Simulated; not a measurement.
# Ni2Y2In4, r2SCAN: a self-consistent calculation at fixed positions

Program: an electronic-structure code (development build), plane waves with its own PAW datasets. The cell is strained, with displaced atoms. It was generated, and needn't be a real material.

## Input

Lengths are in Å, energies in eV and positions fractional. Keys for the starting density, mixing and convergence are left out.

```yaml
crystal:
  lattice:
    - [4.322952, -0.065576, 0.045344]
    - [2.240649, -5.231771, 0.135707]
    - [-0.076708, 0.158379, -7.309994]
  atoms:
    - { symbol: Ni, position: [0.788419, 0.42054, 0.722451] }
    - { symbol: Ni, position: [0.224425, 0.561624, 0.223011] }
    - { symbol: "Y", position: [0.055445, 0.86243, 0.723014] }
    - { symbol: "Y", position: [0.960761, 0.107727, 0.260633] }
    - { symbol: In, position: [0.394317, 0.317224, 0.978777] }
    - { symbol: In, position: [0.701841, 0.708242, 0.472707] }
    - { symbol: In, position: [0.636521, 0.713198, 0.052883] }
    - { symbol: In, position: [0.382412, 0.28965, 0.51502] }
kpoints:
  mp_grid: { grid: [5, 4, 3], shift: [0.5, 0.5, 0.5] }
magnetization:
  spin_polarized: false
scf:
  occupations: { method: fermi_dirac }
  lower_state_search: "off"
hamiltonian:
  pseudopotentials: { kind: paw }
  xc: r2scan
basis:
  ecutwfc: 500
```

## Result

- Free energy: -41859.5441 eV per cell, -5232.4430 eV per atom (its zero depends on the PAW datasets)
- Energy extrapolated to zero smearing: -41859.4830 eV per cell
- Valence electrons: 110
- k-points at the start of the run: 30
- Spin: not polarised

Electrons near each atom are the smooth valence density's integral over a sphere (radii in Å: Ni 1.38, Y 1.40, In 1.40). The spheres may overlap, only waves up to 11 Å⁻¹ are summed, and the values aren't ionic charges.

| Atom | Electrons |
|---|---|
| Ni 1 | 17.67 |
| Ni 2 | 18.01 |
| Y 3 | 8.87 |
| Y 4 | 8.88 |
| In 5 | 11.77 |
| In 6 | 11.75 |
| In 7 | 11.61 |
| In 8 | 11.69 |

Long-wave Fourier components of the smooth valence density, as its integral over the cell times exp(-iG·r), in electrons:

| h k l | d, Å | Re | Im |
|---|---|---|---|
| 0 0 1 | 7.304 | -2.81 | -3.28 |
| 0 1 0 | 5.194 | -29.9 | 0.06 |
| 0 1 -1 | 4.321 | -12.4 | 1.83 |
| 0 1 1 | 4.149 | 7.53 | 2.09 |
| 1 1 0 | 4.032 | -0.43 | 5.46 |
| 1 0 0 | 3.948 | -3.93 | 3.02 |
| 0 0 2 | 3.652 | -7.89 | -13.1 |
| 1 1 -1 | 3.584 | -14.7 | 0.82 |
| 1 1 1 | 3.478 | 20.6 | 5.50 |
| 1 0 -1 | 3.476 | 15.2 | -7.71 |
| 1 0 1 | 3.470 | -24.7 | -4.42 |
| 0 1 -2 | 3.050 | 4.11 | -8.16 |
| 0 1 2 | 2.929 | 11.9 | 7.28 |
| 1 1 -2 | 2.756 | -25.8 | 6.43 |

This state isn't known to be the ground state.
